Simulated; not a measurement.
# Tb4Co4Si4, PBE: a self-consistent calculation at fixed positions

Program: an electronic-structure code (development build), plane waves with its own PAW datasets. The cell is a known structure type with other elements put in, at an estimated volume. It was generated, and needn't be a real material.

## Input

Lengths are in Å, energies in eV and positions fractional. Keys for the starting density, mixing and convergence are left out.

```yaml
crystal:
  lattice:
    - [6.936817, 0.0, 0.0]
    - [0.0, 4.053752, 0.0]
    - [0.0, 0.0, 7.911066]
  atoms:
    - { symbol: Tb, position: [0.0194, 0.25, 0.6809] }
    - { symbol: Tb, position: [0.4806, 0.75, 0.1809] }
    - { symbol: Tb, position: [0.5194, 0.25, 0.8191] }
    - { symbol: Tb, position: [0.9806, 0.75, 0.3191] }
    - { symbol: Co, position: [0.1421, 0.25, 0.0589] }
    - { symbol: Co, position: [0.3579, 0.75, 0.5589] }
    - { symbol: Co, position: [0.6421, 0.25, 0.4411] }
    - { symbol: Co, position: [0.8579, 0.75, 0.9411] }
    - { symbol: Si, position: [0.2775, 0.25, 0.3826] }
    - { symbol: Si, position: [0.2225, 0.75, 0.8826] }
    - { symbol: Si, position: [0.7775, 0.25, 0.1174] }
    - { symbol: Si, position: [0.7225, 0.75, 0.6174] }
kpoints:
  mp_grid: { grid: [3, 5, 3], shift: [0.5, 0.0, 0.5] }
magnetization:
  spin_polarized: false
scf:
  occupations: { method: fermi_dirac, width: 0.0338 }
  lower_state_search: "off"
hamiltonian:
  pseudopotentials: { kind: paw }
  xc: pbe
basis:
  ecutwfc: 420
```

## Result

- Free energy: -62806.6379 eV per cell, -5233.8865 eV per atom (its zero depends on the PAW datasets)
- Energy extrapolated to zero smearing: -62806.3395 eV per cell
- Valence electrons: 160
- k-points at the start of the run: 12
- Spin: not polarised

Electrons near each atom are the smooth valence density's integral over a sphere (radii in Å: Tb 1.40, Co 1.39, Si 1.40). The spheres may overlap, only waves up to 11 Å⁻¹ are summed, and the values aren't ionic charges.

| Atom | Electrons |
|---|---|
| Tb 1 | 16.93 |
| Tb 2 | 16.93 |
| Tb 3 | 16.93 |
| Tb 4 | 16.93 |
| Co 5 | 16.51 |
| Co 6 | 16.51 |
| Co 7 | 16.51 |
| Co 8 | 16.51 |
| Si 9 | 3.38 |
| Si 10 | 3.38 |
| Si 11 | 3.38 |
| Si 12 | 3.38 |

Long-wave Fourier components of the smooth valence density, as its integral over the cell times exp(-iG·r), in electrons:

| h k l | d, Å | Re | Im |
|---|---|---|---|
| 1 0 1 | 5.216 | 10.8 | 0.00 |
| 1 0 -1 | 5.216 | 10.8 | 0.00 |
| 0 0 2 | 3.955 | 6.70 | 0.00 |
| 0 1 1 | 3.608 | 23.5 | 0.00 |
| 0 1 -1 | 3.608 | -23.5 | 0.00 |
| 2 0 0 | 3.468 | 32.6 | 0.00 |
| 1 0 2 | 3.436 | -27.0 | 0.00 |
| 1 0 -2 | 3.436 | 27.0 | 0.00 |
| 1 1 1 | 3.201 | -31.6 | 0.00 |
| 1 1 -1 | 3.201 | -31.6 | 0.00 |
| 1 -1 1 | 3.201 | 31.6 | 0.00 |
| 1 -1 -1 | 3.201 | 31.6 | 0.00 |
| 2 0 1 | 3.176 | -6.51 | 0.00 |
| 2 0 -1 | 3.176 | 6.51 | 0.00 |

A later search on this cell and these settings reached a state 2.6 meV per atom lower, so the state above isn't the ground state.
